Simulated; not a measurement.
# BeSe, HSE06 with spin-orbit coupling: a self-consistent calculation at fixed positions

Program: an electronic-structure code (development build), plane waves with its own PAW datasets. The cell is a known structure type with other elements put in, at an estimated volume. It was generated, and needn't be a real material.

## Input

Lengths are in Å, energies in eV and positions fractional. Keys for the starting density, mixing and convergence are left out.

```yaml
crystal:
  lattice:
    - [0.0, 2.650341, 2.650341]
    - [2.650341, 0.0, 2.650341]
    - [2.650341, 2.650341, 0.0]
  atoms:
    - { symbol: Be, position: [0.0, 0.0, 0.0] }
    - { symbol: Se, position: [0.5, 0.5, 0.5] }
kpoints:
  mp_grid: { grid: [4, 4, 4], shift: [0, 0, 0] }
magnetization:
  noncollinear: true
  spin_orbit: true
scf:
  occupations: { method: fermi_dirac }
hamiltonian:
  pseudopotentials: { kind: paw_fr }
  xc: hse06
basis:
  ecutwfc: 420
```

## Result

The hybrid ran on the mesh above. Its free energy and density were then corrected to a 6×6×6 mesh, by adding the change that a PBE run showed between the two meshes.

- Free energy: -5562.7802 eV per cell, -2781.3901 eV per atom (its zero depends on the PAW datasets)
- Valence electrons: 18
- k-points at the start of the run: 8
- Spin: spinor wavefunctions, with every site's spin moment under 0.01 μB

Electrons near each atom are the smooth valence density's integral over a sphere (radii in Å: Be 1.31, Se 1.40). The spheres may overlap, only waves up to 11 Å⁻¹ are summed, and the values aren't ionic charges.

| Atom | Electrons |
|---|---|
| Be 1 | 1.21 |
| Se 2 | 15.06 |

Long-wave Fourier components of the smooth valence density, as its integral over the cell times exp(-iG·r), in electrons:

| h k l | d, Å | Re | Im |
|---|---|---|---|
| 0 0 1 | 3.060 | -10.7 | 0.00 |
| 0 1 0 | 3.060 | -10.7 | 0.00 |
| 1 0 0 | 3.060 | -10.7 | 0.00 |
| 1 1 1 | 3.060 | -10.7 | 0.00 |
| 0 1 1 | 2.650 | 10.1 | 0.00 |
| 1 0 1 | 2.650 | 10.1 | 0.00 |
| 1 1 0 | 2.650 | 10.1 | 0.00 |
| 0 1 -1 | 1.874 | 7.19 | 0.00 |
| 1 0 -1 | 1.874 | 7.19 | 0.00 |
| 1 1 2 | 1.874 | 7.19 | 0.00 |
| 1 -1 0 | 1.874 | 7.19 | 0.00 |
| 1 2 1 | 1.874 | 7.19 | 0.00 |
| 2 1 1 | 1.874 | 7.19 | 0.00 |
| 0 1 2 | 1.598 | -6.10 | 0.00 |

This state isn't known to be the ground state.
